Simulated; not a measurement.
# F6CsBr, r2SCAN: a self-consistent calculation at fixed positions

Program: an electronic-structure code (development build), plane waves with its own PAW datasets. The cell is disordered. It was generated, and needn't be a real material.

## Input

Lengths are in Å, energies in eV and positions fractional. Keys for the starting density, mixing and convergence are left out.

```yaml
crystal:
  lattice:
    - [5.354739, 0.766545, -0.568846]
    - [0.409165, 5.115105, -0.429004]
    - [0.384636, 0.347718, 5.308661]
  atoms:
    - { symbol: F, position: [0.303671, 0.402482, 0.813308] }
    - { symbol: F, position: [0.33348, 0.527583, 0.477725] }
    - { symbol: F, position: [0.161601, 0.285041, 0.331028] }
    - { symbol: F, position: [0.032258, 0.067694, 0.104164] }
    - { symbol: F, position: [0.169093, 0.684141, 0.117271] }
    - { symbol: F, position: [0.495473, 0.727037, 0.154475] }
    - { symbol: Cs, position: [0.780859, 0.795646, 0.660383] }
    - { symbol: Br, position: [0.558687, 0.266762, 0.163476] }
kpoints:
  mp_grid: { grid: [4, 4, 4], shift: [0.5, 0.5, 0.0] }
magnetization:
  spin_polarized: false
scf:
  occupations: { method: cold, width: 0.0189 }
  lower_state_search: "off"
hamiltonian:
  pseudopotentials: { kind: paw }
  xc: r2scan
basis:
  ecutwfc: 500
```

## Result

- Free energy: -13321.3749 eV per cell, -1665.1719 eV per atom (its zero depends on the PAW datasets)
- Energy extrapolated to zero smearing: -13321.3745 eV per cell
- Valence electrons: 58
- k-points at the start of the run: 32
- Spin: not polarised

Electrons near each atom are the smooth valence density's integral over a sphere (radii in Å: F 0.96, Cs 1.40, Br 1.40). The spheres may overlap, only waves up to 11 Å⁻¹ are summed, and the values aren't ionic charges.

| Atom | Electrons |
|---|---|
| F 1 | 6.49 |
| F 2 | 6.50 |
| F 3 | 6.46 |
| F 4 | 6.45 |
| F 5 | 6.48 |
| F 6 | 6.52 |
| Cs 7 | 6.67 |
| Br 8 | 5.64 |

Long-wave Fourier components of the smooth valence density, as its integral over the cell times exp(-iG·r), in electrons:

| h k l | d, Å | Re | Im |
|---|---|---|---|
| 0 0 1 | 5.332 | 5.96 | -13.3 |
| 1 0 0 | 5.296 | -2.50 | -16.6 |
| 0 1 0 | 5.015 | -9.44 | 1.55 |
| 1 1 0 | 4.140 | 3.71 | 9.69 |
| 1 0 -1 | 3.799 | 8.43 | -0.06 |
| 1 0 1 | 3.718 | -4.68 | -2.12 |
| 0 1 -1 | 3.666 | 6.77 | 4.04 |
| 0 1 1 | 3.640 | 4.54 | -0.38 |
| 1 1 -1 | 3.307 | 16.2 | 3.88 |
| 1 -1 0 | 3.288 | 13.6 | 16.0 |
| 1 1 1 | 3.235 | -1.25 | -9.99 |
| 1 -1 -1 | 2.810 | -6.60 | -6.36 |
| 1 -1 1 | 2.788 | 0.34 | -0.02 |
| 0 0 2 | 2.666 | -3.23 | -8.86 |

This state isn't known to be the ground state.
